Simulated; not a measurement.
# Ba4Ca2TeO12, a composed functional: a self-consistent calculation at fixed positions

Program: an electronic-structure code (development build), plane waves with its own PAW datasets. The cell is a crystal's, with a point defect. It was generated, and needn't be a real material.

## Input

Lengths are in Å, energies in eV and positions fractional. Keys for the starting density, mixing and convergence are left out.

```yaml
crystal:
  lattice:
    - [-4.065666, -0.021774, 4.046706]
    - [4.048461, 0.021752, 4.029502]
    - [0.043526, 8.089586, -2.3e-05]
  atoms:
    - { symbol: Ba, position: [0.990373, 0.525908, 0.251634] }
    - { symbol: Ba, position: [0.481599, 0.995284, 0.738262] }
    - { symbol: Ba, position: [0.974532, 0.496007, 0.748173] }
    - { symbol: Ba, position: [0.516867, 0.997046, 0.244245] }
    - { symbol: Ca, position: [0.000695, 0.96936, 0.007963] }
    - { symbol: Ca, position: [0.500965, 0.513672, 0.496486] }
    - { symbol: Te, position: [0.980083, 0.002499, 0.493259] }
    - { symbol: O, position: [0.227118, 0.757954, 0.504893] }
    - { symbol: O, position: [0.71891, 0.250667, 0.007029] }
    - { symbol: O, position: [0.031699, 0.994258, 0.282828] }
    - { symbol: O, position: [0.499883, 0.476587, 0.770152] }
    - { symbol: O, position: [0.292103, 0.74665, 0.992947] }
    - { symbol: O, position: [0.75287, 0.221146, 0.50814] }
    - { symbol: O, position: [0.975403, 0.007893, 0.733515] }
    - { symbol: O, position: [0.483725, 0.495344, 0.240293] }
    - { symbol: O, position: [0.262521, 0.286097, 0.996225] }
    - { symbol: O, position: [0.766015, 0.762129, 0.506812] }
    - { symbol: O, position: [0.247948, 0.266186, 0.486438] }
    - { symbol: O, position: [0.755383, 0.716879, 0.000516] }
kpoints:
  mp_grid: { grid: [3, 3, 3], shift: [0.0, 0.0, 0.0] }
magnetization:
  spin_polarized: false
scf:
  occupations: { method: fermi_dirac }
  lower_state_search: "off"
hamiltonian:
  pseudopotentials: { kind: paw }
  xc: { exchange: { b88: 0.66, rpw86: 0.34 }, correlation: vwn5 }
basis:
  ecutwfc: 420
```

## Result

- Free energy: -41898.9388 eV per cell, -2205.2073 eV per atom (its zero depends on the PAW datasets)
- Energy extrapolated to zero smearing: -41898.6514 eV per cell
- Valence electrons: 148
- k-points at the start of the run: 14
- Spin: not polarised

Electrons near each atom are the smooth valence density's integral over a sphere (radii in Å: Ba 1.40, Ca 1.40, Te 1.40, O 0.95). The spheres may overlap, only waves up to 11 Å⁻¹ are summed, and the values aren't ionic charges.

| Atom | Electrons |
|---|---|
| Ba 1 | 7.45 |
| Ba 2 | 7.44 |
| Ba 3 | 7.44 |
| Ba 4 | 7.44 |
| Ca 5 | 9.14 |
| Ca 6 | 9.35 |
| Te 7 | 15.91 |
| O 8 | 5.80 |
| O 9 | 5.42 |
| O 10 | 5.97 |
| O 11 | 5.42 |
| O 12 | 5.46 |
| O 13 | 5.90 |
| O 14 | 5.79 |
| O 15 | 5.47 |
| O 16 | 5.37 |
| O 17 | 5.92 |
| O 18 | 5.71 |
| O 19 | 5.52 |

Long-wave Fourier components of the smooth valence density, as its integral over the cell times exp(-iG·r), in electrons:

| h k l | d, Å | Re | Im |
|---|---|---|---|
| 0 0 1 | 8.089 | -15.6 | -0.81 |
| 1 0 0 | 5.736 | 11.6 | 2.42 |
| 0 1 0 | 5.712 | 11.7 | 2.48 |
| 1 0 -1 | 4.696 | -1.82 | -0.70 |
| 0 1 1 | 4.683 | -2.19 | 0.34 |
| 1 0 1 | 4.662 | -5.49 | -1.79 |
| 0 1 -1 | 4.649 | -4.83 | 1.27 |
| 1 -1 0 | 4.057 | 24.7 | -1.01 |
| 0 0 2 | 4.045 | 25.4 | 0.86 |
| 1 1 0 | 4.038 | 24.7 | 5.41 |
| 1 -1 -1 | 3.642 | -10.3 | -2.17 |
| 1 1 1 | 3.613 | -9.68 | -1.52 |
| 1 1 -1 | 3.613 | -11.9 | -1.06 |
| 1 -1 1 | 3.611 | -11.4 | -5.16 |

This state isn't known to be the ground state.
